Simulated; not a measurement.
# H6Cs2Be2, PBE: a self-consistent calculation at fixed positions

Program: an electronic-structure code (development build), plane waves with its own PAW datasets. The cell is strained, with displaced atoms. It was generated, and needn't be a real material.

## Input

Lengths are in Å, energies in eV and positions fractional. Keys for the starting density, mixing and convergence are left out.

```yaml
crystal:
  lattice:
    - [5.158956, -0.003128, 0.019867]
    - [-0.003643, 5.988913, 0.015791]
    - [-2.420741, 0.021337, 7.543331]
  atoms:
    - { symbol: H, position: [0.913215, 0.244182, 0.642739] }
    - { symbol: H, position: [0.107134, 0.750978, 0.369364] }
    - { symbol: Cs, position: [0.17374, 0.755064, 0.765483] }
    - { symbol: Cs, position: [0.839524, 0.236049, 0.229194] }
    - { symbol: H, position: [0.714039, 0.442524, 0.841507] }
    - { symbol: H, position: [0.30712, 0.955247, 0.181574] }
    - { symbol: H, position: [0.315747, 0.548831, 0.156323] }
    - { symbol: H, position: [0.687673, 0.064769, 0.826442] }
    - { symbol: Be, position: [0.76636, 0.252995, 0.773532] }
    - { symbol: Be, position: [0.216916, 0.713021, 0.234236] }
kpoints:
  mp_grid: { grid: [4, 3, 3], shift: [0.0, 0.5, 0.0] }
magnetization:
  spin_polarized: false
scf:
  occupations: { method: fermi_dirac }
  lower_state_search: "off"
hamiltonian:
  pseudopotentials: { kind: paw }
  xc: pbe
basis:
  ecutwfc: 420
```

## Result

- Free energy: -11622.9761 eV per cell, -1162.2976 eV per atom (its zero depends on the PAW datasets)
- Energy extrapolated to zero smearing: -11622.9761 eV per cell
- Valence electrons: 28
- k-points at the start of the run: 19
- Spin: not polarised

Electrons near each atom are the smooth valence density's integral over a sphere (radii in Å: H 0.66, Cs 1.40, Be 1.31). The spheres may overlap, only waves up to 11 Å⁻¹ are summed, and the values aren't ionic charges.

| Atom | Electrons |
|---|---|
| H 1 | 0.68 |
| H 2 | 0.71 |
| Cs 3 | 6.68 |
| Cs 4 | 6.68 |
| H 5 | 0.73 |
| H 6 | 0.64 |
| H 7 | 0.72 |
| H 8 | 0.74 |
| Be 9 | 2.40 |
| Be 10 | 2.16 |

Long-wave Fourier components of the smooth valence density, as its integral over the cell times exp(-iG·r), in electrons:

| h k l | d, Å | Re | Im |
|---|---|---|---|
| 0 0 1 | 7.553 | 2.77 | 0.07 |
| 0 1 0 | 5.989 | 0.51 | -0.23 |
| 1 0 0 | 4.918 | 6.34 | -0.27 |
| 1 0 -1 | 4.844 | -4.37 | 0.60 |
| 0 1 1 | 4.705 | -6.23 | -0.51 |
| 0 1 -1 | 4.681 | 5.87 | -0.29 |
| 1 1 0 | 3.802 | 11.7 | 0.00 |
| 1 -1 0 | 3.800 | -11.5 | 0.62 |
| 0 0 2 | 3.776 | -12.4 | -0.08 |
| 1 -1 -1 | 3.772 | -4.73 | 0.69 |
| 1 1 -1 | 3.761 | 3.71 | -0.19 |
| 1 0 1 | 3.648 | 0.52 | 0.12 |
| 1 0 -2 | 3.559 | -3.06 | 0.33 |
| 0 1 2 | 3.202 | -2.50 | 0.10 |

This state isn't known to be the ground state.
